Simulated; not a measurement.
# Tl3Se4, PBE: a self-consistent calculation at fixed positions

Program: an electronic-structure code (development build), plane waves with its own PAW datasets. The cell is a crystal's, with a point defect. It was generated, and needn't be a real material.

## Input

Lengths are in Å, energies in eV and positions fractional. Keys for the starting density, mixing and convergence are left out.

```yaml
crystal:
  lattice:
    - [-3.93448, 4.041173, 3.612227]
    - [3.843921, -3.920844, 3.37061]
    - [4.078805, 4.06517, -3.474364]
  atoms:
    - { symbol: Tl, position: [0.266595, 0.260915, 0.005966] }
    - { symbol: Tl, position: [0.744919, 0.232875, 0.492835] }
    - { symbol: Tl, position: [0.246563, 0.747984, 0.505851] }
    - { symbol: Se, position: [0.685773, 0.181288, 0.864426] }
    - { symbol: Se, position: [0.176215, 0.329762, 0.490393] }
    - { symbol: Se, position: [0.326984, 0.837484, 0.145895] }
    - { symbol: Se, position: [0.814878, 0.675441, 0.515703] }
kpoints:
  mp_grid: { grid: [4, 4, 3], shift: [0.0, 0.5, 0.5] }
magnetization:
  spin_polarized: false
scf:
  occupations: { method: fermi_dirac }
  lower_state_search: "off"
hamiltonian:
  pseudopotentials: { kind: paw }
  xc: pbe
basis:
  ecutwfc: 420
```

## Result

- Free energy: -56209.1419 eV per cell, -8029.8774 eV per atom (its zero depends on the PAW datasets)
- Energy extrapolated to zero smearing: -56209.0461 eV per cell
- Valence electrons: 103
- k-points at the start of the run: 24
- Spin: not polarised

Electrons near each atom are the smooth valence density's integral over a sphere (radii in Å: Tl 1.40, Se 1.40). The spheres may overlap, only waves up to 11 Å⁻¹ are summed, and the values aren't ionic charges.

| Atom | Electrons |
|---|---|
| Tl 1 | 11.10 |
| Tl 2 | 11.34 |
| Tl 3 | 11.31 |
| Se 4 | 14.83 |
| Se 5 | 14.95 |
| Se 6 | 14.88 |
| Se 7 | 14.88 |

Long-wave Fourier components of the smooth valence density, as its integral over the cell times exp(-iG·r), in electrons:

| h k l | d, Å | Re | Im |
|---|---|---|---|
| 0 0 1 | 5.768 | -20.9 | -0.52 |
| 1 -1 0 | 5.560 | -21.5 | 0.54 |
| 1 0 0 | 5.380 | -1.38 | -9.40 |
| 1 0 -1 | 5.306 | 0.77 | -10.8 |
| 0 1 -1 | 5.197 | 3.76 | -9.80 |
| 0 1 0 | 5.166 | 0.38 | -10.6 |
| 1 -1 1 | 4.049 | -4.12 | -1.27 |
| 1 -1 -1 | 3.958 | -5.57 | -2.46 |
| 1 1 -1 | 3.489 | 23.7 | -1.09 |
| 1 0 1 | 3.267 | -33.9 | -5.90 |
| 2 -1 0 | 3.222 | 29.4 | -5.91 |
| 1 0 -2 | 3.217 | 29.2 | -6.41 |
| 0 1 -2 | 3.216 | -35.8 | -7.84 |
| 0 1 1 | 3.194 | 29.0 | -9.72 |

This state isn't known to be the ground state.
